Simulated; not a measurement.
# SnPbPd2, PBE: a self-consistent calculation at fixed positions

Program: an electronic-structure code (development build), plane waves with its own PAW datasets. The cell is disordered. It was generated, and needn't be a real material.

## Input

Lengths are in Å, energies in eV and positions fractional. Keys for the starting density, mixing and convergence are left out.

```yaml
crystal:
  lattice:
    - [4.05258, 0.51083, -0.715319]
    - [0.012634, 4.860552, -0.458033]
    - [-0.287559, 0.561942, 4.46835]
  atoms:
    - { symbol: Sn, position: [0.055152, 0.627421, 0.224053] }
    - { symbol: Pb, position: [0.530981, 0.080764, 0.198325] }
    - { symbol: Pd, position: [0.11101, 0.156546, 0.618475] }
    - { symbol: Pd, position: [0.463923, 0.597627, 0.803754] }
kpoints:
  mp_grid: { grid: [5, 4, 4], shift: [0.0, 0.5, 0.5] }
magnetization:
  spin_polarized: false
scf:
  occupations: { method: fermi_dirac }
  lower_state_search: "off"
hamiltonian:
  pseudopotentials: { kind: paw }
  xc: pbe
basis:
  ecutwfc: 420
```

## Result

- Free energy: -31876.6774 eV per cell, -7969.1694 eV per atom (its zero depends on the PAW datasets)
- Energy extrapolated to zero smearing: -31876.6487 eV per cell
- Valence electrons: 64
- k-points at the start of the run: 40
- Spin: not polarised

Electrons near each atom are the smooth valence density's integral over a sphere (radii in Å: Sn 1.40, Pb 1.40, Pd 1.40). The spheres may overlap, only waves up to 11 Å⁻¹ are summed, and the values aren't ionic charges.

| Atom | Electrons |
|---|---|
| Sn 1 | 12.25 |
| Pb 2 | 12.11 |
| Pd 3 | 17.23 |
| Pd 4 | 17.22 |

Long-wave Fourier components of the smooth valence density, as its integral over the cell times exp(-iG·r), in electrons:

| h k l | d, Å | Re | Im |
|---|---|---|---|
| 0 1 0 | 4.823 | -2.32 | -1.17 |
| 0 0 1 | 4.396 | -0.96 | 3.68 |
| 1 0 0 | 4.000 | -2.87 | -13.7 |
| 1 0 -1 | 3.357 | -19.2 | 10.7 |
| 0 1 1 | 3.357 | -4.60 | 4.16 |
| 1 1 0 | 3.338 | 0.31 | -3.84 |
| 0 1 -1 | 3.150 | -9.64 | 15.0 |
| 1 -1 0 | 2.872 | 4.50 | 5.93 |
| 1 1 -1 | 2.863 | -20.7 | -7.82 |
| 1 0 1 | 2.675 | -4.74 | -0.68 |
| 1 -1 -1 | 2.659 | 6.29 | -26.4 |
| 1 1 1 | 2.492 | 21.7 | 23.1 |
| 0 2 0 | 2.412 | 2.34 | -29.1 |
| 1 2 0 | 2.220 | -16.3 | 2.49 |

This state isn't known to be the ground state.
